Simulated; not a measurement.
# BeSe4Cu2I, a composed functional: a self-consistent calculation at fixed positions

Program: an electronic-structure code (development build), plane waves with its own PAW datasets. The cell is a known structure type with other elements put in, then strained and with its atoms displaced. It was generated, and needn't be a real material.

## Input

Lengths are in Å, energies in eV and positions fractional. Keys for the starting density, mixing and convergence are left out.

```yaml
crystal:
  lattice:
    - [0.013389, 5.948373, 0.001366]
    - [5.61519, 0.013389, -0.039319]
    - [2.8528, 2.979543, -5.582535]
  atoms:
    - { symbol: Be, position: [0.463805, 0.465882, 0.02504] }
    - { symbol: Se, position: [0.449811, 0.459722, 0.689761] }
    - { symbol: Se, position: [0.585597, 0.127545, 0.27642] }
    - { symbol: Se, position: [0.897339, 0.883584, 0.725719] }
    - { symbol: Se, position: [0.104594, 0.609026, 0.300847] }
    - { symbol: Cu, position: [0.746179, 0.268215, 0.511261] }
    - { symbol: Cu, position: [0.23969, 0.724401, 0.494661] }
    - { symbol: I, position: [0.04176, 0.011146, 0.990086] }
kpoints:
  mp_grid: { grid: [2, 3, 2], shift: [0, 0, 0] }
magnetization:
  spin_polarized: false
scf:
  occupations: { method: fermi_dirac }
hamiltonian:
  pseudopotentials: { kind: paw }
  xc:
    exchange: pbe
    correlation: pbe
    exx: { coeff: 0.229, omega: 0.205 }
basis:
  ecutwfc: 420
```

## Result

The hybrid ran on the mesh above. Its free energy and density were then corrected to a 4×4×3 mesh, by adding the change that a PBE run showed between the two meshes.

- Free energy: -42738.2814 eV per cell, -5342.2852 eV per atom (its zero depends on the PAW datasets)
- Valence electrons: 121
- k-points at the start of the run: 8
- Spin: not polarised

Electrons near each atom are the smooth valence density's integral over a sphere (radii in Å: Be 1.31, Se 1.40, Cu 1.40, I 1.40). The spheres may overlap, only waves up to 11 Å⁻¹ are summed, and the values aren't ionic charges.

| Atom | Electrons |
|---|---|
| Be 1 | 1.44 |
| Se 2 | 15.13 |
| Se 3 | 15.00 |
| Se 4 | 14.95 |
| Se 5 | 15.26 |
| Cu 6 | 18.72 |
| Cu 7 | 18.94 |
| I 8 | 15.02 |

Long-wave Fourier components of the smooth valence density, as its integral over the cell times exp(-iG·r), in electrons:

| h k l | d, Å | Re | Im |
|---|---|---|---|
| 0 0 1 | 5.563 | -33.5 | 1.08 |
| 1 0 0 | 5.247 | 9.71 | -1.12 |
| 1 0 1 | 5.245 | 6.33 | -0.99 |
| 0 1 1 | 5.041 | 16.6 | -2.96 |
| 0 1 0 | 4.985 | 3.62 | 3.17 |
| 1 1 1 | 4.093 | -16.8 | 3.07 |
| 1 -1 0 | 4.074 | -19.0 | -7.09 |
| 1 1 2 | 3.312 | 33.2 | -46.0 |
| 1 -1 -1 | 3.303 | 43.3 | -44.8 |
| 1 1 0 | 3.281 | 47.2 | 38.5 |
| 1 -1 1 | 3.270 | 37.9 | 42.8 |
| 1 0 -1 | 3.148 | 15.9 | -1.99 |
| 1 0 2 | 3.146 | 16.7 | 1.61 |
| 0 1 2 | 3.115 | 0.91 | -0.14 |

This state isn't known to be the ground state.
